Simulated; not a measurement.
# Sr2Fe2O4, r2SCAN +U: a self-consistent calculation at fixed positions

Program: an electronic-structure code (development build), plane waves with its own PAW datasets. The cell matches entry 4124111 of the Crystallography Open Database, at 0.979 times its volume per atom.

## Input

Lengths are in Å, energies in eV and positions fractional. Keys for the starting density, mixing and convergence are left out.

```yaml
crystal:
  lattice:
    - [3.96302878, 0.0, 3.45039602]
    - [0.0, 3.96302878, 0.0]
    - [3.96302878, 0.0, -3.45039602]
  atoms:
    - { symbol: Sr, position: [0.0, 0.5, 0.5] }
    - { symbol: Sr, position: [0.5, 0.5, 0.0] }
    - { symbol: Fe, position: [0.0, 0.0, 0.0], spin: 4.0 }
    - { symbol: Fe, position: [0.5, 0.0, 0.5], spin: -4.0 }
    - { symbol: O, position: [0.25, 0.0, 0.25] }
    - { symbol: O, position: [0.75, 0.0, 0.75] }
    - { symbol: O, position: [0.0, 0.5, 0.0] }
    - { symbol: O, position: [0.5, 0.5, 0.5] }
kpoints:
  mp_grid: { grid: [4, 5, 4], shift: [0.0, 0.5, 0.0] }
magnetization:
  spin_polarized: true
scf:
  occupations: { method: fermi_dirac, width: 0.0258 }
hamiltonian:
  pseudopotentials: { kind: paw }
  xc: r2scan
  hubbard:
    projectors: all-electron-ortho-atomic
    sites: [{ species: Fe, l: d, u_eff: 3.17 }]
basis:
  ecutwfc: 500
```

## Result

- Free energy: -18361.7990 eV per cell, -2295.2249 eV per atom (its zero depends on the PAW datasets)
- Energy extrapolated to zero smearing: -18361.7990 eV per cell
- Valence electrons: 76
- k-points at the start of the run: 21
- Spin: collinear
- Total spin moment of the cell: about 0.0 μB

Electrons near each atom are the smooth valence density's integral over a sphere (radii in Å: Sr 1.40, Fe 1.40, O 0.95). The spheres may overlap, only waves up to 11 Å⁻¹ are summed, and the values aren't ionic charges. The spin moments are the program's own, from other spheres that don't overlap.

| Atom | Electrons | Spin moment, μB |
|---|---|---|
| Sr 1 | 8.13 | 0.00 |
| Sr 2 | 8.13 | 0.00 |
| Fe 3 | 15.77 | 3.39 |
| Fe 4 | 15.77 | -3.39 |
| O 5 | 5.76 | 0.00 |
| O 6 | 5.76 | 0.00 |
| O 7 | 5.76 | 0.13 |
| O 8 | 5.76 | -0.13 |

Long-wave Fourier components of the smooth valence density, as its integral over the cell times exp(-iG·r), in electrons:

| h k l | d, Å | Re | Im |
|---|---|---|---|
| 0 1 0 | 3.963 | 13.3 | 0.00 |
| 1 0 1 | 3.963 | 13.3 | 0.00 |
| 1 0 -1 | 3.450 | 33.1 | 0.00 |
| 1 1 1 | 2.802 | 12.9 | 0.00 |
| 1 -1 1 | 2.802 | 12.9 | 0.00 |
| 0 0 2 | 2.602 | 28.3 | 0.00 |
| 1 1 -1 | 2.602 | 28.3 | 0.00 |
| 1 -1 -1 | 2.602 | 28.3 | 0.00 |
| 2 0 0 | 2.602 | 28.3 | 0.00 |
| 0 1 2 | 2.175 | -1.11 | 0.00 |
| 0 1 -2 | 2.175 | -1.11 | 0.00 |
| 2 1 0 | 2.175 | -1.11 | 0.00 |
| 2 -1 0 | 2.175 | -1.11 | 0.00 |
| 0 2 0 | 1.982 | 33.5 | 0.00 |

This state isn't known to be the ground state.
